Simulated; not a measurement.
# BaMg2Li2Si2, a composed functional: a self-consistent calculation at fixed positions

Program: an electronic-structure code (development build), plane waves with its own PAW datasets. The cell is strained, with displaced atoms. It was generated, and needn't be a real material.

## Input

Lengths are in Å, energies in eV and positions fractional. Keys for the starting density, mixing and convergence are left out.

```yaml
crystal:
  lattice:
    - [2.314006, 3.890833, -0.082816]
    - [-2.30553, 3.885939, -0.082327]
    - [-2.309283, 1.112818, 8.102302]
  atoms:
    - { symbol: Ba, position: [0.048737, 0.954747, 0.997062] }
    - { symbol: Mg, position: [0.831494, 0.309451, 0.577987] }
    - { symbol: Mg, position: [0.127444, 0.763128, 0.405009] }
    - { symbol: Li, position: [0.425847, 0.119559, 0.306471] }
    - { symbol: Li, position: [0.596632, 0.910501, 0.698447] }
    - { symbol: Si, position: [0.758126, 0.459429, 0.293768] }
    - { symbol: Si, position: [0.263246, 0.459486, 0.725272] }
kpoints:
  mp_grid: { grid: [5, 5, 3], shift: [0.0, 0.5, 0.0] }
magnetization:
  spin_polarized: false
scf:
  occupations: { method: methfessel_paxton, width: 0.0642 }
  lower_state_search: "off"
hamiltonian:
  pseudopotentials: { kind: paw }
  xc: { exchange: r2scan, correlation: pbe }
basis:
  ecutwfc: 500
```

## Result

- Free energy: -11507.1598 eV per cell, -1643.8800 eV per atom (its zero depends on the PAW datasets)
- Energy extrapolated to zero smearing: -11507.1599 eV per cell
- Valence electrons: 44
- k-points at the start of the run: 38
- Spin: not polarised

Electrons near each atom are the smooth valence density's integral over a sphere (radii in Å: Ba 1.40, Mg 1.40, Li 1.40, Si 1.40). The spheres may overlap, only waves up to 11 Å⁻¹ are summed, and the values aren't ionic charges.

| Atom | Electrons |
|---|---|
| Ba 1 | 7.38 |
| Mg 2 | 9.18 |
| Mg 3 | 9.05 |
| Li 4 | 2.83 |
| Li 5 | 2.92 |
| Si 6 | 3.43 |
| Si 7 | 3.35 |

Long-wave Fourier components of the smooth valence density, as its integral over the cell times exp(-iG·r), in electrons:

| h k l | d, Å | Re | Im |
|---|---|---|---|
| 0 0 1 | 8.124 | -10.9 | -0.55 |
| 0 0 2 | 4.062 | 5.24 | 1.57 |
| 1 0 0 | 3.909 | 10.5 | -0.04 |
| 0 1 1 | 3.902 | 12.1 | 0.39 |
| 1 1 0 | 3.863 | 12.0 | -0.49 |
| 1 0 -1 | 3.804 | 2.35 | -1.83 |
| 0 1 0 | 3.797 | 1.87 | 0.49 |
| 1 1 1 | 3.656 | -0.85 | -0.66 |
| 1 1 -1 | 3.343 | -6.39 | 2.68 |
| 1 0 1 | 3.295 | -7.46 | -3.92 |
| 0 1 2 | 3.292 | -8.27 | 3.41 |
| 1 0 -2 | 3.115 | -0.32 | -1.37 |
| 0 1 -1 | 3.111 | -0.15 | 2.59 |
| 1 1 2 | 2.976 | 2.64 | -0.40 |

This state isn't known to be the ground state.
